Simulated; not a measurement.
# Ru2Pr2Si2, PBE: a self-consistent calculation at fixed positions

Program: an electronic-structure code (development build), plane waves with its own PAW datasets. The cell is strained, with displaced atoms. It was generated, and needn't be a real material.

## Input

Lengths are in Å, energies in eV and positions fractional. Keys for the starting density, mixing and convergence are left out.

```yaml
crystal:
  lattice:
    - [4.135781, 0.055214, -0.084198]
    - [0.055214, 3.966689, 0.02263]
    - [-0.138188, 0.037141, 6.739748]
  atoms:
    - { symbol: Ru, position: [0.794629, 0.247466, 0.97121] }
    - { symbol: Ru, position: [0.315528, 0.676168, 0.991037] }
    - { symbol: Pr, position: [0.283591, 0.252287, 0.695653] }
    - { symbol: Pr, position: [0.695394, 0.745285, 0.309042] }
    - { symbol: Si, position: [0.253604, 0.304796, 0.173236] }
    - { symbol: Si, position: [0.808728, 0.741612, 0.844775] }
kpoints:
  mp_grid: { grid: [4, 5, 3], shift: [0.0, 0.5, 0.5] }
magnetization:
  spin_polarized: false
scf:
  occupations: { method: fermi_dirac }
  lower_state_search: "off"
hamiltonian:
  pseudopotentials: { kind: paw }
  xc: pbe
basis:
  ecutwfc: 420
```

## Result

- Free energy: -26897.2762 eV per cell, -4482.8794 eV per atom (its zero depends on the PAW datasets)
- Energy extrapolated to zero smearing: -26896.9052 eV per cell
- Valence electrons: 66
- k-points at the start of the run: 31
- Spin: not polarised

Electrons near each atom are the smooth valence density's integral over a sphere (radii in Å: Ru 1.40, Pr 1.40, Si 1.40). The spheres may overlap, only waves up to 11 Å⁻¹ are summed, and the values aren't ionic charges.

| Atom | Electrons |
|---|---|
| Ru 1 | 16.00 |
| Ru 2 | 16.19 |
| Pr 3 | 10.70 |
| Pr 4 | 10.63 |
| Si 5 | 4.73 |
| Si 6 | 4.67 |

Long-wave Fourier components of the smooth valence density, as its integral over the cell times exp(-iG·r), in electrons:

| h k l | d, Å | Re | Im |
|---|---|---|---|
| 0 0 1 | 6.735 | 24.3 | 3.33 |
| 1 0 0 | 4.132 | -5.21 | 0.08 |
| 0 1 0 | 3.965 | -6.36 | -1.18 |
| 1 0 -1 | 3.588 | -8.22 | -1.37 |
| 1 0 1 | 3.459 | 8.34 | 1.99 |
| 0 1 1 | 3.435 | 6.46 | -0.72 |
| 0 1 -1 | 3.399 | -16.2 | -1.26 |
| 0 0 2 | 3.368 | 9.06 | 5.46 |
| 1 1 0 | 2.901 | 6.53 | -1.96 |
| 1 -1 0 | 2.822 | -3.03 | 10.3 |
| 1 1 -1 | 2.684 | 21.4 | -3.00 |
| 1 0 -2 | 2.665 | 9.73 | 0.02 |
| 1 1 1 | 2.645 | 16.9 | 0.49 |
| 1 -1 -1 | 2.638 | -17.6 | 10.5 |

This state isn't known to be the ground state.
